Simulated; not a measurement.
# Tl4S6Zr2, a composed functional: a self-consistent calculation at fixed positions

Program: an electronic-structure code (development build), plane waves with its own PAW datasets. The cell is a crystal's, with a point defect. It was generated, and needn't be a real material. It carries a charge of -2 e.

## Input

Lengths are in Å, energies in eV and positions fractional. Keys for the starting density, mixing and convergence are left out.

```yaml
crystal:
  lattice:
    - [7.735989, 0.020832, -0.061249]
    - [0.009908, 3.941886, 0.145063]
    - [-1.385415, 0.389016, 10.412099]
  atoms:
    - { symbol: Tl, position: [0.064085, 0.224219, 0.65406] }
    - { symbol: Tl, position: [0.934966, 0.730826, 0.320652] }
    - { symbol: Tl, position: [0.747183, 0.265671, 0.006426] }
    - { symbol: S, position: [0.240294, 0.74179, 0.997884] }
    - { symbol: Zr, position: [0.40571, 0.24374, 0.328596] }
    - { symbol: Zr, position: [0.583017, 0.761258, 0.660283] }
    - { symbol: S, position: [0.137476, 0.292146, 0.19923] }
    - { symbol: S, position: [0.881606, 0.741872, 0.81891] }
    - { symbol: S, position: [0.460655, 0.21999, 0.782366] }
    - { symbol: S, position: [0.547743, 0.750257, 0.201153] }
    - { symbol: Tl, position: [0.700997, 0.255932, 0.51596] }
    - { symbol: S, position: [0.31201, 0.764012, 0.478174] }
kpoints:
  mp_grid: { grid: [3, 5, 2], shift: [0.5, 0.0, 0.5] }
magnetization:
  spin_polarized: false
scf:
  occupations: { method: fermi_dirac, width: 0.0607 }
  lower_state_search: "off"
hamiltonian:
  pseudopotentials: { kind: paw }
  xc: { exchange: r2scan, correlation: pbesol }
total_charge: -2
basis:
  ecutwfc: 500
```

## Result

- Free energy: -59737.5748 eV per cell, -4978.1312 eV per atom (its zero depends on the PAW datasets)
- Energy extrapolated to zero smearing: -59737.5183 eV per cell
- Valence electrons: 114
- k-points at the start of the run: 15
- Spin: not polarised

Electrons near each atom are the smooth valence density's integral over a sphere (radii in Å: Tl 1.40, S 1.32, Zr 1.40). The spheres may overlap, only waves up to 11 Å⁻¹ are summed, and the values aren't ionic charges.

| Atom | Electrons |
|---|---|
| Tl 1 | 11.23 |
| Tl 2 | 11.26 |
| Tl 3 | 11.20 |
| S 4 | 5.03 |
| Zr 5 | 10.07 |
| Zr 6 | 10.10 |
| S 7 | 5.42 |
| S 8 | 5.31 |
| S 9 | 5.38 |
| S 10 | 5.33 |
| Tl 11 | 11.64 |
| S 12 | 5.49 |

Long-wave Fourier components of the smooth valence density, as the integral over the cell of the density times exp(-iG·r), in electrons:

| h k l | d, Å | Re | Im |
|---|---|---|---|
| 0 0 1 | 10.379 | -16.2 | -1.36 |
| 1 0 0 | 7.660 | -4.80 | 11.6 |
| 1 0 -1 | 6.623 | 10.9 | 1.67 |
| 1 0 1 | 5.787 | -2.86 | -0.06 |
| 0 0 2 | 5.190 | -4.31 | -3.68 |
| 1 0 -2 | 4.607 | -5.30 | 9.71 |
| 1 0 2 | 4.041 | -1.15 | 11.1 |
| 0 1 0 | 3.934 | -0.25 | -9.70 |
| 2 0 0 | 3.830 | 2.27 | -2.95 |
| 0 1 1 | 3.773 | 1.19 | 5.03 |
| 2 0 -1 | 3.769 | -22.5 | 1.45 |
| 0 1 -1 | 3.591 | -5.04 | -1.99 |
| 1 1 0 | 3.521 | 0.24 | 0.05 |
| 1 -1 0 | 3.478 | -3.53 | -3.15 |

This state isn't known to be the ground state.
